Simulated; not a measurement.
# Rh3C2Eu, a composed functional: a self-consistent calculation at fixed positions

Program: an electronic-structure code (development build), plane waves with its own PAW datasets. The cell is a known structure type with other elements put in, at an estimated volume. It was generated, and needn't be a real material.

## Input

Lengths are in Å, energies in eV and positions fractional. Keys for the starting density, mixing and convergence are left out.

```yaml
crystal:
  lattice:
    - [5.54034976, 0.0, 0.0]
    - [-2.77017488, 4.79808747, 0.0]
    - [0.0, 0.0, 3.17376659]
  atoms:
    - { symbol: Rh, position: [0.5, 0.0, 0.5] }
    - { symbol: Rh, position: [0.5, 0.5, 0.5] }
    - { symbol: Rh, position: [0.0, 0.5, 0.5] }
    - { symbol: C, position: [0.3333, 0.6667, 0.0] }
    - { symbol: C, position: [0.6666, 0.3333, 0.0] }
    - { symbol: Eu, position: [0.0, 0.0, 0.0] }
kpoints:
  mp_grid: { grid: [4, 4, 6], shift: [0.0, 0.0, 0.5] }
magnetization:
  spin_polarized: false
scf:
  occupations: { method: cold, width: 0.0659 }
  lower_state_search: "off"
hamiltonian:
  pseudopotentials: { kind: paw }
  xc: { exchange: { slater: 0.8, rpw86: 0.2 }, correlation: vwn5 }
basis:
  ecutwfc: 420
```

## Result

- Free energy: -28087.1258 eV per cell, -4681.1876 eV per atom (its zero depends on the PAW datasets)
- Energy extrapolated to zero smearing: -28087.1120 eV per cell
- Valence electrons: 76
- k-points at the start of the run: 21
- Spin: not polarised

Electrons near each atom are the smooth valence density's integral over a sphere (radii in Å: Rh 1.40, C 1.06, Eu 1.40). The spheres may overlap, only waves up to 11 Å⁻¹ are summed, and the values aren't ionic charges.

| Atom | Electrons |
|---|---|
| Rh 1 | 16.39 |
| Rh 2 | 16.40 |
| Rh 3 | 16.40 |
| C 4 | 3.59 |
| C 5 | 3.59 |
| Eu 6 | 14.82 |

Long-wave Fourier components of the smooth valence density, as its integral over the cell times exp(-iG·r), in electrons:

| h k l | d, Å | Re | Im |
|---|---|---|---|
| 0 1 0 | 4.798 | -4.04 | 0.00 |
| 1 0 0 | 4.798 | -4.04 | 0.00 |
| 1 -1 0 | 4.798 | -4.04 | 0.00 |
| 0 0 1 | 3.174 | -18.6 | 0.00 |
| 1 1 0 | 2.770 | 2.92 | 0.00 |
| 1 -2 0 | 2.770 | 2.92 | 0.00 |
| 2 -1 0 | 2.770 | 2.92 | 0.00 |
| 0 1 1 | 2.647 | 16.0 | 0.00 |
| 0 1 -1 | 2.647 | 16.0 | 0.00 |
| 1 0 1 | 2.647 | 16.0 | 0.00 |
| 1 0 -1 | 2.647 | 16.0 | 0.00 |
| 1 -1 1 | 2.647 | 16.0 | 0.00 |
| 1 -1 -1 | 2.647 | 16.0 | 0.00 |
| 0 2 0 | 2.399 | 31.5 | 0.00 |

This state isn't known to be the ground state.
